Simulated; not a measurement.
# Os8Zr4, r2SCAN: a self-consistent calculation at fixed positions

Program: an electronic-structure code (development build), plane waves with its own PAW datasets. The cell matches entry 1539255 of the Crystallography Open Database, at 1.037 times its volume per atom.

## Input

Lengths are in Å, energies in eV and positions fractional. Keys for the starting density, mixing and convergence are left out.

```yaml
crystal:
  lattice:
    - [5.252344, 0.0, 0.0]
    - [-2.626172, 4.548667, 0.0]
    - [0.0, 0.0, 8.63008]
  atoms:
    - { symbol: Os, position: [0.833, 0.666, 0.25] }
    - { symbol: Os, position: [0.167, 0.833, 0.75] }
    - { symbol: Os, position: [0.334, 0.167, 0.25] }
    - { symbol: Os, position: [0.167, 0.334, 0.75] }
    - { symbol: Os, position: [0.833, 0.167, 0.25] }
    - { symbol: Os, position: [0.666, 0.833, 0.75] }
    - { symbol: Zr, position: [0.3333, 0.6667, 0.056] }
    - { symbol: Zr, position: [0.6666, 0.3333, 0.556] }
    - { symbol: Zr, position: [0.3333, 0.6667, 0.444] }
    - { symbol: Zr, position: [0.6667, 0.3334, 0.944] }
    - { symbol: Os, position: [0.0, 0.0, 0.0] }
    - { symbol: Os, position: [0.0, 0.0, 0.5] }
kpoints:
  mp_grid: { grid: [4, 4, 2], shift: [0.0, 0.0, 0.5] }
magnetization:
  spin_polarized: false
scf:
  occupations: { method: fermi_dirac }
  lower_state_search: "off"
hamiltonian:
  pseudopotentials: { kind: paw }
  xc: r2scan
basis:
  ecutwfc: 500
```

## Result

- Free energy: -107965.8923 eV per cell, -8997.1577 eV per atom (its zero depends on the PAW datasets)
- Energy extrapolated to zero smearing: -107965.7008 eV per cell
- Valence electrons: 176
- k-points at the start of the run: 10
- Spin: not polarised

Electrons near each atom are the smooth valence density's integral over a sphere (radii in Å: Os 1.40, Zr 1.40). The spheres may overlap, only waves up to 11 Å⁻¹ are summed, and the values aren't ionic charges.

| Atom | Electrons |
|---|---|
| Os 1 | 15.09 |
| Os 2 | 15.09 |
| Os 3 | 15.09 |
| Os 4 | 15.09 |
| Os 5 | 15.09 |
| Os 6 | 15.09 |
| Zr 7 | 9.96 |
| Zr 8 | 9.96 |
| Zr 9 | 9.96 |
| Zr 10 | 9.96 |
| Os 11 | 15.09 |
| Os 12 | 15.09 |

Long-wave Fourier components of the smooth valence density, as its integral over the cell times exp(-iG·r), in electrons:

| h k l | d, Å | Re | Im |
|---|---|---|---|
| 0 1 0 | 4.549 | 19.8 | 0.00 |
| 1 0 0 | 4.549 | 19.8 | 0.00 |
| 1 -1 0 | 4.549 | 19.8 | -0.01 |
| 0 0 2 | 4.315 | -23.0 | 0.00 |
| 0 1 1 | 4.024 | -10.8 | 0.00 |
| 0 1 -1 | 4.024 | 10.8 | 0.00 |
| 1 0 1 | 4.024 | 10.8 | 0.00 |
| 1 0 -1 | 4.024 | -10.8 | 0.00 |
| 1 -1 1 | 4.024 | -10.8 | 0.00 |
| 1 -1 -1 | 4.024 | 10.8 | 0.00 |
| 1 0 2 | 3.131 | 0.31 | 0.00 |
| 1 0 -2 | 3.131 | 0.31 | 0.00 |
| 0 1 2 | 3.131 | 0.31 | 0.00 |
| 0 1 -2 | 3.131 | 0.31 | 0.00 |

This state isn't known to be the ground state.
